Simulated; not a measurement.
# P2Li6, a composed functional: a self-consistent calculation at fixed positions

Program: an electronic-structure code (development build), plane waves with its own PAW datasets. The cell is disordered. It was generated, and needn't be a real material.

## Input

Lengths are in Å, energies in eV and positions fractional. Keys for the starting density, mixing and convergence are left out.

```yaml
crystal:
  lattice:
    - [5.239921, -0.10973, 0.152731]
    - [0.033012, 5.107935, -0.559052]
    - [0.592344, -1.004071, 4.928315]
  atoms:
    - { symbol: P, position: [0.889901, 0.388833, 0.614465] }
    - { symbol: P, position: [0.749916, 0.754542, 0.48942] }
    - { symbol: Li, position: [0.3243, 0.593463, 0.664086] }
    - { symbol: Li, position: [0.492382, 0.117657, 0.455811] }
    - { symbol: Li, position: [0.266087, 0.37072, 0.138783] }
    - { symbol: Li, position: [0.669791, 0.7827, 0.984621] }
    - { symbol: Li, position: [0.07365, 0.018936, 0.739604] }
    - { symbol: Li, position: [0.761679, 0.341582, 0.111445] }
kpoints:
  mp_grid: { grid: [4, 4, 4], shift: [0.0, 0.5, 0.5] }
magnetization:
  spin_polarized: false
scf:
  occupations: { method: methfessel_paxton, width: 0.0374 }
  lower_state_search: "off"
hamiltonian:
  pseudopotentials: { kind: paw }
  xc:
    exchange: { pbe: { weight: 1.0, kappa: 0.484, mu: 0.2038 } }
    correlation: pbe
basis:
  ecutwfc: 420
```

## Result

- Free energy: -2722.1475 eV per cell, -340.2684 eV per atom (its zero depends on the PAW datasets)
- Energy extrapolated to zero smearing: -2722.1474 eV per cell
- Valence electrons: 28
- k-points at the start of the run: 32
- Spin: not polarised

Electrons near each atom are the smooth valence density's integral over a sphere (radii in Å: P 1.39, Li 1.40). The spheres may overlap, only waves up to 11 Å⁻¹ are summed, and the values aren't ionic charges.

| Atom | Electrons |
|---|---|
| P 1 | 4.48 |
| P 2 | 4.51 |
| Li 3 | 2.80 |
| Li 4 | 2.80 |
| Li 5 | 2.56 |
| Li 6 | 2.86 |
| Li 7 | 2.82 |
| Li 8 | 2.91 |

Long-wave Fourier components of the smooth valence density, as its integral over the cell times exp(-iG·r), in electrons:

| h k l | d, Å | Re | Im |
|---|---|---|---|
| 1 0 0 | 5.182 | 0.20 | 4.81 |
| 0 1 0 | 4.896 | -2.81 | -0.69 |
| 0 0 1 | 4.772 | -3.95 | 2.62 |
| 0 1 -1 | 4.093 | 1.70 | -1.57 |
| 1 0 1 | 3.809 | 0.85 | 2.10 |
| 1 1 0 | 3.612 | -2.76 | -1.53 |
| 1 -1 0 | 3.508 | 1.58 | 1.51 |
| 1 -1 1 | 3.390 | 0.53 | 1.78 |
| 1 0 -1 | 3.272 | -1.17 | -2.66 |
| 1 1 -1 | 3.059 | -1.04 | -3.68 |
| 0 1 1 | 2.994 | -3.17 | 0.44 |
| 1 1 1 | 2.729 | 2.27 | 1.77 |
| 2 0 0 | 2.591 | -3.47 | 0.42 |
| 0 2 -1 | 2.509 | -4.38 | 1.72 |

This state isn't known to be the ground state.
